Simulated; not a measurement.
# Ge8Ru2Rh2, PBE: a self-consistent calculation at fixed positions

Program: an electronic-structure code (development build), plane waves with its own PAW datasets. The cell is a known structure type with other elements put in, then strained and with its atoms displaced. It was generated, and needn't be a real material.

## Input

Lengths are in Å, energies in eV and positions fractional. Keys for the starting density, mixing and convergence are left out.

```yaml
crystal:
  lattice:
    - [-0.08428, 5.874819, 0.005376]
    - [6.198294, -0.08428, 0.020286]
    - [3.039909, 2.890738, -5.127144]
  atoms:
    - { symbol: Ge, position: [0.692605, 0.516268, 0.27] }
    - { symbol: Ge, position: [0.529991, 0.024484, 0.262911] }
    - { symbol: Ge, position: [0.000771, 0.20069, 0.293928] }
    - { symbol: Ge, position: [0.212587, 0.703725, 0.263134] }
    - { symbol: Ge, position: [0.789443, 0.294205, 0.734954] }
    - { symbol: Ge, position: [0.962295, 0.783251, 0.732154] }
    - { symbol: Ge, position: [0.475709, 0.978275, 0.738091] }
    - { symbol: Ge, position: [0.300853, 0.467126, 0.724152] }
    - { symbol: Ru, position: [0.248766, 0.256517, 0.485713] }
    - { symbol: Ru, position: [0.752306, 0.730465, 0.51257] }
    - { symbol: Rh, position: [0.01545, 0.012043, 0.989313] }
    - { symbol: Rh, position: [0.513799, 0.516193, 0.00448] }
kpoints:
  mp_grid: { grid: [4, 4, 4], shift: [0.0, 0.0, 0.5] }
magnetization:
  spin_polarized: false
scf:
  occupations: { method: fermi_dirac }
  lower_state_search: "off"
hamiltonian:
  pseudopotentials: { kind: paw }
  xc: pbe
basis:
  ecutwfc: 420
```

## Result

- Free energy: -58923.9159 eV per cell, -4910.3263 eV per atom (its zero depends on the PAW datasets)
- Energy extrapolated to zero smearing: -58923.8245 eV per cell
- Valence electrons: 178
- k-points at the start of the run: 32
- Spin: not polarised

Electrons near each atom are the smooth valence density's integral over a sphere (radii in Å: Ge 1.40, Ru 1.40, Rh 1.40). The spheres may overlap, only waves up to 11 Å⁻¹ are summed, and the values aren't ionic charges.

| Atom | Electrons |
|---|---|
| Ge 1 | 13.25 |
| Ge 2 | 13.02 |
| Ge 3 | 13.10 |
| Ge 4 | 13.13 |
| Ge 5 | 13.15 |
| Ge 6 | 13.22 |
| Ge 7 | 13.06 |
| Ge 8 | 13.12 |
| Ru 9 | 15.73 |
| Ru 10 | 15.66 |
| Rh 11 | 16.50 |
| Rh 12 | 16.70 |

Long-wave Fourier components of the smooth valence density, as its integral over the cell times exp(-iG·r), in electrons:

| h k l | d, Å | Re | Im |
|---|---|---|---|
| 0 1 0 | 5.322 | -2.71 | -0.89 |
| 0 1 1 | 5.291 | 1.40 | 3.38 |
| 0 0 1 | 5.140 | -9.95 | 0.73 |
| 1 0 0 | 5.104 | -1.95 | 2.83 |
| 1 0 1 | 5.095 | -4.18 | 1.77 |
| 1 -1 0 | 4.323 | 25.3 | -0.48 |
| 1 1 1 | 4.204 | 23.9 | -7.39 |
| 1 -1 1 | 3.314 | 5.14 | 1.12 |
| 1 -1 -1 | 3.303 | 0.60 | -3.24 |
| 1 1 0 | 3.264 | 6.52 | -3.73 |
| 1 1 2 | 3.245 | 7.85 | -4.83 |
| 0 2 1 | 3.098 | 10.7 | -2.97 |
| 0 1 -1 | 3.007 | 3.51 | 1.65 |
| 0 1 2 | 2.990 | 5.27 | 3.99 |

This state isn't known to be the ground state.
